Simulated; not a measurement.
# WBr6, PBE: a self-consistent calculation at fixed positions

Program: an electronic-structure code (development build), plane waves with its own PAW datasets. The cell is a known structure type with other elements put in, at an estimated volume. It was generated, and needn't be a real material.

## Input

Lengths are in Å, energies in eV and positions fractional. Keys for the starting density, mixing and convergence are left out.

```yaml
crystal:
  lattice:
    - [3.200446, 5.543332, 0.0]
    - [-3.200446, 5.543332, 0.0]
    - [-3.200446, 1.847774, 5.845755]
  atoms:
    - { symbol: W, position: [0.0, 0.0, 0.0] }
    - { symbol: Br, position: [0.375, 0.84, 0.24] }
    - { symbol: Br, position: [0.785, 0.135, 0.24] }
    - { symbol: Br, position: [0.08, 0.545, 0.24] }
    - { symbol: Br, position: [0.625, 0.16, 0.76] }
    - { symbol: Br, position: [0.215, 0.865, 0.76] }
    - { symbol: Br, position: [0.92, 0.455, 0.76] }
kpoints:
  mp_grid: { grid: [4, 4, 3], shift: [0.0, 0.5, 0.0] }
magnetization:
  spin_polarized: false
scf:
  occupations: { method: fermi_dirac }
  lower_state_search: "off"
hamiltonian:
  pseudopotentials: { kind: paw }
  xc: pbe
basis:
  ecutwfc: 420
```

## Result

- Free energy: -27086.2785 eV per cell, -3869.4684 eV per atom (its zero depends on the PAW datasets)
- Energy extrapolated to zero smearing: -27086.2763 eV per cell
- Valence electrons: 56
- k-points at the start of the run: 24
- Spin: not polarised

Electrons near each atom are the smooth valence density's integral over a sphere (radii in Å: W 1.40, Br 1.40). The spheres may overlap, only waves up to 11 Å⁻¹ are summed, and the values aren't ionic charges.

| Atom | Electrons |
|---|---|
| W 1 | 12.81 |
| Br 2 | 6.18 |
| Br 3 | 6.18 |
| Br 4 | 6.18 |
| Br 5 | 6.18 |
| Br 6 | 6.18 |
| Br 7 | 6.18 |

Long-wave Fourier components of the smooth valence density, as its integral over the cell times exp(-iG·r), in electrons:

| h k l | d, Å | Re | Im |
|---|---|---|---|
| 0 0 1 | 5.846 | 13.5 | 0.00 |
| 0 1 1 | 5.286 | 15.0 | 0.00 |
| 1 0 0 | 5.286 | 15.0 | 0.00 |
| 1 1 0 | 5.286 | 15.0 | 0.00 |
| 0 1 0 | 4.686 | 12.6 | 0.00 |
| 1 0 -1 | 4.686 | 12.5 | 0.00 |
| 1 1 1 | 4.686 | 12.6 | 0.00 |
| 1 0 1 | 3.439 | 6.84 | 0.00 |
| 1 1 -1 | 3.439 | 6.84 | 0.00 |
| 0 1 2 | 3.439 | 6.84 | 0.00 |
| 1 -1 -1 | 3.200 | -1.16 | 0.00 |
| 1 2 1 | 3.200 | -1.16 | 0.00 |
| 2 1 0 | 3.200 | -1.16 | 0.00 |
| 0 1 -1 | 2.964 | 5.02 | 0.00 |

This state isn't known to be the ground state.
